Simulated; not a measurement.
# SrTl, r2SCAN: a self-consistent calculation at fixed positions

Program: an electronic-structure code (development build), plane waves with its own PAW datasets. The cell matches entry 1540774 of the Crystallography Open Database, at 0.981 times its volume per atom.

## Input

Lengths are in Å, energies in eV and positions fractional. Keys for the starting density, mixing and convergence are left out.

```yaml
crystal:
  lattice:
    - [4.00602434, 0.0, 0.0]
    - [0.0, 4.00602434, 0.0]
    - [0.0, 0.0, 4.00602434]
  atoms:
    - { symbol: Sr, position: [0.0, 0.0, 0.0] }
    - { symbol: Tl, position: [0.5, 0.5, 0.5] }
kpoints:
  mp_grid: { grid: [5, 5, 5], shift: [0.0, 0.0, 0.0] }
magnetization:
  spin_polarized: false
scf:
  occupations: { method: fermi_dirac }
  lower_state_search: "off"
hamiltonian:
  pseudopotentials: { kind: paw }
  xc: r2scan
basis:
  ecutwfc: 500
```

## Result

- Free energy: -15014.6753 eV per cell, -7507.3376 eV per atom (its zero depends on the PAW datasets)
- Energy extrapolated to zero smearing: -15014.6425 eV per cell
- Valence electrons: 23
- k-points at the start of the run: 10
- Spin: not polarised

Electrons near each atom are the smooth valence density's integral over a sphere (radii in Å: Sr 1.40, Tl 1.40). The spheres may overlap, only waves up to 11 Å⁻¹ are summed, and the values aren't ionic charges.

| Atom | Electrons |
|---|---|
| Sr 1 | 8.03 |
| Tl 2 | 11.36 |

Long-wave Fourier components of the smooth valence density, as its integral over the cell times exp(-iG·r), in electrons:

| h k l | d, Å | Re | Im |
|---|---|---|---|
| 0 0 1 | 4.006 | -2.89 | 0.00 |
| 0 1 0 | 4.006 | -2.89 | 0.00 |
| 1 0 0 | 4.006 | -2.89 | 0.00 |
| 0 1 1 | 2.833 | 10.7 | 0.00 |
| 0 1 -1 | 2.833 | 10.7 | 0.00 |
| 1 0 1 | 2.833 | 10.7 | 0.00 |
| 1 0 -1 | 2.833 | 10.7 | 0.00 |
| 1 1 0 | 2.833 | 10.7 | 0.00 |
| 1 -1 0 | 2.833 | 10.7 | 0.00 |
| 1 1 1 | 2.313 | -1.58 | 0.00 |
| 1 1 -1 | 2.313 | -1.58 | 0.00 |
| 1 -1 1 | 2.313 | -1.58 | 0.00 |
| 1 -1 -1 | 2.313 | -1.58 | 0.00 |
| 0 0 2 | 2.003 | 6.14 | 0.00 |

This state isn't known to be the ground state.
